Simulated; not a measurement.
# SnSrLi2Se4, PBE: a self-consistent calculation at fixed positions

Program: an electronic-structure code (development build), plane waves with its own PAW datasets. The cell is a known structure type with other elements put in, then strained and with its atoms displaced. It was generated, and needn't be a real material.

## Input

Lengths are in Å, energies in eV and positions fractional. Keys for the starting density, mixing and convergence are left out.

```yaml
crystal:
  lattice:
    - [-3.512277, 3.363027, 4.217413]
    - [3.386498, -3.585816, 4.298998]
    - [3.519795, 3.593334, -4.404778]
  atoms:
    - { symbol: Sn, position: [0.977807, 0.981646, 0.98118] }
    - { symbol: Sr, position: [0.469934, 0.487088, 0.982474] }
    - { symbol: Li, position: [0.272413, 0.75676, 0.517589] }
    - { symbol: Li, position: [0.760224, 0.247739, 0.522533] }
    - { symbol: Se, position: [0.047327, 0.03639, 0.415115] }
    - { symbol: Se, position: [0.017425, 0.398437, 0.034363] }
    - { symbol: Se, position: [0.635753, 0.645946, 0.596165] }
    - { symbol: Se, position: [0.378547, 0.977391, 0.013187] }
kpoints:
  mp_grid: { grid: [4, 4, 4], shift: [0.0, 0.0, 0.5] }
magnetization:
  spin_polarized: false
scf:
  occupations: { method: fermi_dirac }
  lower_state_search: "off"
hamiltonian:
  pseudopotentials: { kind: paw }
  xc: pbe
basis:
  ecutwfc: 420
```

## Result

- Free energy: -31862.1776 eV per cell, -3982.7722 eV per atom (its zero depends on the PAW datasets)
- Energy extrapolated to zero smearing: -31862.1776 eV per cell
- Valence electrons: 94
- k-points at the start of the run: 32
- Spin: not polarised

Electrons near each atom are the smooth valence density's integral over a sphere (radii in Å: Sn 1.40, Sr 1.40, Li 1.40, Se 1.40). The spheres may overlap, only waves up to 11 Å⁻¹ are summed, and the values aren't ionic charges.

| Atom | Electrons |
|---|---|
| Sn 1 | 12.57 |
| Sr 2 | 7.97 |
| Li 3 | 2.82 |
| Li 4 | 2.65 |
| Se 5 | 15.09 |
| Se 6 | 15.10 |
| Se 7 | 15.32 |
| Se 8 | 15.11 |

Long-wave Fourier components of the smooth valence density, as its integral over the cell times exp(-iG·r), in electrons:

| h k l | d, Å | Re | Im |
|---|---|---|---|
| 0 1 -1 | 5.527 | 11.5 | -1.95 |
| 1 0 -1 | 5.441 | 13.1 | -2.46 |
| 0 1 0 | 5.283 | 11.8 | 2.28 |
| 1 0 0 | 5.247 | 11.8 | -4.61 |
| 0 0 1 | 4.900 | 17.2 | -0.62 |
| 1 -1 0 | 4.895 | 19.4 | 2.73 |
| 1 1 -1 | 4.252 | -16.4 | 5.98 |
| 1 -1 1 | 3.474 | -19.9 | 6.10 |
| 1 -1 -1 | 3.452 | -20.2 | -3.05 |
| 1 1 -2 | 3.309 | 15.1 | -36.7 |
| 0 2 -1 | 3.236 | 18.9 | 37.7 |
| 2 0 -1 | 3.185 | 17.9 | 34.1 |
| 1 1 0 | 3.122 | 7.26 | -28.2 |
| 0 1 -2 | 2.975 | 1.31 | -20.2 |

This state isn't known to be the ground state.
